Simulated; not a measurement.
# AsPd3, LDA: a self-consistent calculation at fixed positions

Program: an electronic-structure code (development build), plane waves with its own PAW datasets. The cell is a known structure type with other elements put in, at an estimated volume. It was generated, and needn't be a real material.

## Input

Lengths are in Å, energies in eV and positions fractional. Keys for the starting density, mixing and convergence are left out.

```yaml
crystal:
  lattice:
    - [4.0040247, 0.0, 0.0]
    - [0.0, 4.0040247, 0.0]
    - [0.0, 0.0, 4.0040247]
  atoms:
    - { symbol: As, position: [0.0, 0.0, 0.0] }
    - { symbol: Pd, position: [0.0, 0.5, 0.5], spin: 1, spin_axis: [1.0, 0.0, 0.0] }
    - { symbol: Pd, position: [0.5, 0.0, 0.5], spin: 1, spin_axis: [1.0, 0.0, 0.0] }
    - { symbol: Pd, position: [0.5, 0.5, 0.0], spin: 1, spin_axis: [1.0, 0.0, 0.0] }
kpoints:
  mp_grid: { grid: [5, 5, 5], shift: [0.0, 0.0, 0.0] }
magnetization:
  noncollinear: true
  spin_orbit: false
  spin_spiral: { q: [0.2, 0.0, 0.0] }
scf:
  occupations: { method: fermi_dirac }
hamiltonian:
  pseudopotentials: { kind: paw }
  xc: lda
basis:
  ecutwfc: 420
```

## Result

- Free energy: -25307.8638 eV per cell, -6326.9660 eV per atom (its zero depends on the PAW datasets)
- Energy extrapolated to zero smearing: -25307.8025 eV per cell
- Valence electrons: 69
- k-points at the start of the run: 18
- Spin: spinor wavefunctions, with every site's spin moment under 0.01 μB

Electrons near each atom are the smooth valence density's integral over a sphere (radii in Å: As 1.40, Pd 1.40). The spheres may overlap, only waves up to 11 Å⁻¹ are summed, and the values aren't ionic charges.

| Atom | Electrons |
|---|---|
| As 1 | 13.87 |
| Pd 2 | 17.28 |
| Pd 3 | 17.28 |
| Pd 4 | 17.28 |

Long-wave Fourier components of the smooth valence density, as the integral over the cell of the density times exp(-iG·r), in electrons:

| h k l | d, Å | Re | Im |
|---|---|---|---|
| 0 0 1 | 4.004 | -2.32 | 0.00 |
| 0 1 0 | 4.004 | -2.32 | 0.00 |
| 1 0 0 | 4.004 | -2.33 | 0.00 |
| 0 1 1 | 2.831 | -1.49 | 0.00 |
| 0 1 -1 | 2.831 | -1.49 | 0.00 |
| 1 0 1 | 2.831 | -1.50 | 0.00 |
| 1 0 -1 | 2.831 | -1.50 | 0.00 |
| 1 1 0 | 2.831 | -1.50 | 0.00 |
| 1 -1 0 | 2.831 | -1.50 | 0.00 |
| 1 1 1 | 2.312 | 35.1 | 0.00 |
| 1 1 -1 | 2.312 | 35.1 | 0.00 |
| 1 -1 1 | 2.312 | 35.1 | 0.00 |
| 1 -1 -1 | 2.312 | 35.1 | 0.00 |
| 0 0 2 | 2.002 | 29.4 | 0.00 |

This state isn't known to be the ground state.
